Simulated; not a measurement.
# V8Co8Si8, a composed functional: a self-consistent calculation at fixed positions

Program: an electronic-structure code (development build), plane waves with its own PAW datasets. The cell is strained, with displaced atoms. It was generated, and needn't be a real material.

## Input

Lengths are in Å, energies in eV and positions fractional. Keys for the starting density, mixing and convergence are left out.

```yaml
crystal:
  lattice:
    - [5.578744, 0.045714, -0.019462]
    - [0.05523, 7.547363, -0.21217]
    - [-0.022411, -0.202235, 7.266722]
  atoms:
    - { symbol: V, position: [0.019178, 0.122594, 0.818867] }
    - { symbol: V, position: [0.030317, 0.623906, 0.827191] }
    - { symbol: V, position: [0.47933, 0.379403, 0.326324] }
    - { symbol: V, position: [0.475499, 0.868457, 0.319975] }
    - { symbol: V, position: [0.529351, 0.131724, 0.669478] }
    - { symbol: V, position: [0.518769, 0.622599, 0.675933] }
    - { symbol: V, position: [0.97349, 0.368924, 0.184057] }
    - { symbol: V, position: [0.979571, 0.876232, 0.184244] }
    - { symbol: Co, position: [0.138235, 0.126884, 0.437214] }
    - { symbol: Co, position: [0.136703, 0.627059, 0.433224] }
    - { symbol: Co, position: [0.355847, 0.373663, 0.937063] }
    - { symbol: Co, position: [0.357404, 0.876179, 0.94405] }
    - { symbol: Co, position: [0.640506, 0.117861, 0.055875] }
    - { symbol: Co, position: [0.648342, 0.625701, 0.063925] }
    - { symbol: Co, position: [0.852647, 0.380718, 0.558358] }
    - { symbol: Co, position: [0.855011, 0.876707, 0.556465] }
    - { symbol: Si, position: [0.26874, 0.121989, 0.124574] }
    - { symbol: Si, position: [0.25943, 0.615744, 0.126687] }
    - { symbol: Si, position: [0.233418, 0.379196, 0.629973] }
    - { symbol: Si, position: [0.23087, 0.874593, 0.6322] }
    - { symbol: Si, position: [0.775053, 0.118476, 0.36735] }
    - { symbol: Si, position: [0.758514, 0.621319, 0.380118] }
    - { symbol: Si, position: [0.727829, 0.376298, 0.870218] }
    - { symbol: Si, position: [0.738179, 0.874957, 0.884337] }
kpoints:
  mp_grid: { grid: [3, 3, 3], shift: [0.5, 0.5, 0.0] }
magnetization:
  spin_polarized: false
scf:
  occupations: { method: fermi_dirac, width: 0.0184 }
  lower_state_search: "off"
hamiltonian:
  pseudopotentials: { kind: paw }
  xc: { exchange: r2scan, correlation: pbe }
basis:
  ecutwfc: 500
```

## Result

- Free energy: -69501.6500 eV per cell, -2895.9021 eV per atom (its zero depends on the PAW datasets)
- Energy extrapolated to zero smearing: -69501.6459 eV per cell
- Valence electrons: 272
- k-points at the start of the run: 14
- Spin: not polarised

Electrons near each atom are the smooth valence density's integral over a sphere (radii in Å: V 1.40, Co 1.39, Si 1.40). The spheres may overlap, only waves up to 11 Å⁻¹ are summed, and the values aren't ionic charges.

| Atom | Electrons |
|---|---|
| V 1 | 12.16 |
| V 2 | 12.19 |
| V 3 | 12.17 |
| V 4 | 12.17 |
| V 5 | 12.15 |
| V 6 | 12.20 |
| V 7 | 12.16 |
| V 8 | 12.23 |
| Co 9 | 17.22 |
| Co 10 | 17.23 |
| Co 11 | 17.24 |
| Co 12 | 17.22 |
| Co 13 | 17.27 |
| Co 14 | 17.16 |
| Co 15 | 17.22 |
| Co 16 | 17.19 |
| Si 17 | 4.09 |
| Si 18 | 4.04 |
| Si 19 | 4.04 |
| Si 20 | 3.99 |
| Si 21 | 4.15 |
| Si 22 | 4.16 |
| Si 23 | 4.06 |
| Si 24 | 4.06 |

Long-wave Fourier components of the smooth valence density, as the integral over the cell of the density times exp(-iG·r), in electrons:

| h k l | d, Å | Re | Im |
|---|---|---|---|
| 0 1 0 | 7.538 | -0.29 | 0.53 |
| 0 0 1 | 7.258 | -1.08 | -2.17 |
| 1 0 0 | 5.578 | 0.71 | 1.20 |
| 0 1 -1 | 5.381 | -0.48 | 1.36 |
| 0 1 1 | 5.088 | 3.65 | 0.24 |
| 1 1 0 | 4.517 | 1.25 | 0.47 |
| 1 -1 0 | 4.452 | 0.29 | 0.26 |
| 1 0 -1 | 4.436 | -33.7 | -0.22 |
| 1 0 1 | 4.410 | -33.1 | -3.19 |
| 1 1 -1 | 3.902 | 0.36 | -0.72 |
| 1 -1 1 | 3.843 | -1.32 | 0.66 |
| 1 1 1 | 3.771 | -4.32 | 1.22 |
| 0 2 0 | 3.769 | 1.43 | -0.01 |
| 1 -1 -1 | 3.748 | -1.51 | 0.88 |

This state isn't known to be the ground state. Spin polarisation was switched off, and a magnetic state may lie much lower.
